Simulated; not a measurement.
# CoCl2O2H4Ge, RPBE: a self-consistent calculation at fixed positions

Program: an electronic-structure code (development build), plane waves with its own PAW datasets. The cell is a crystal's, with a point defect. It was generated, and needn't be a real material.

## Input

Lengths are in Å, energies in eV and positions fractional. Keys for the starting density, mixing and convergence are left out.

```yaml
crystal:
  lattice:
    - [3.8086, 4.50176, -0.005447]
    - [3.813317, -4.50576, 0.016738]
    - [0.492959, 0.008961, -3.680663]
  atoms:
    - { symbol: Co, position: [0.994318, 0.992853, 0.004167] }
    - { symbol: Cl, position: [0.251789, 0.253143, 0.419667] }
    - { symbol: Cl, position: [0.743945, 0.759418, 0.546938] }
    - { symbol: O, position: [0.251504, 0.764654, 0.993775] }
    - { symbol: O, position: [0.751437, 0.254779, 0.006557] }
    - { symbol: H, position: [0.399819, 0.787976, 0.873852] }
    - { symbol: H, position: [0.220571, 0.591612, 0.138831] }
    - { symbol: H, position: [0.590424, 0.224913, 0.098866] }
    - { symbol: H, position: [0.793369, 0.397596, 0.849046] }
    - { symbol: Ge, position: [0.386887, 0.875732, 0.418098] }
kpoints:
  mp_grid: { grid: [3, 3, 5], shift: [0.5, 0.5, 0.0] }
magnetization:
  spin_polarized: false
scf:
  occupations: { method: fermi_dirac }
  lower_state_search: "off"
hamiltonian:
  pseudopotentials: { kind: paw }
  xc: rpbe
basis:
  ecutwfc: 420
```

## Result

- Free energy: -12795.5253 eV per cell, -1279.5525 eV per atom (its zero depends on the PAW datasets)
- Energy extrapolated to zero smearing: -12795.3839 eV per cell
- Valence electrons: 61
- k-points at the start of the run: 23
- Spin: not polarised

Electrons near each atom are the smooth valence density's integral over a sphere (radii in Å: Co 1.39, Cl 1.28, O 0.95, H 0.66, Ge 1.40). The spheres may overlap, only waves up to 11 Å⁻¹ are summed, and the values aren't ionic charges.

| Atom | Electrons |
|---|---|
| Co 1 | 16.15 |
| Cl 2 | 6.23 |
| Cl 3 | 6.27 |
| O 4 | 6.04 |
| O 5 | 6.01 |
| H 6 | 1.23 |
| H 7 | 0.77 |
| H 8 | 1.07 |
| H 9 | 1.04 |
| Ge 10 | 13.19 |

Long-wave Fourier components of the smooth valence density, as its integral over the cell times exp(-iG·r), in electrons:

| h k l | d, Å | Re | Im |
|---|---|---|---|
| 0 1 0 | 5.794 | 23.8 | 9.11 |
| 1 0 0 | 5.784 | 4.90 | -7.38 |
| 1 -1 0 | 4.504 | 0.98 | 0.66 |
| 1 1 0 | 3.778 | 14.8 | -10.1 |
| 0 0 1 | 3.681 | 7.76 | -6.36 |
| 1 0 1 | 3.263 | 13.2 | 9.31 |
| 0 1 1 | 3.254 | 6.42 | -9.74 |
| 0 1 -1 | 2.978 | 6.36 | -2.28 |
| 1 0 -1 | 2.969 | 24.3 | 2.52 |
| 0 2 0 | 2.897 | -3.46 | 12.3 |
| 2 0 0 | 2.892 | -2.17 | 10.2 |
| 1 -1 1 | 2.857 | 5.24 | 1.99 |
| 1 -1 -1 | 2.843 | 4.69 | -4.98 |
| 1 1 1 | 2.829 | 24.4 | 9.12 |

This state isn't known to be the ground state.
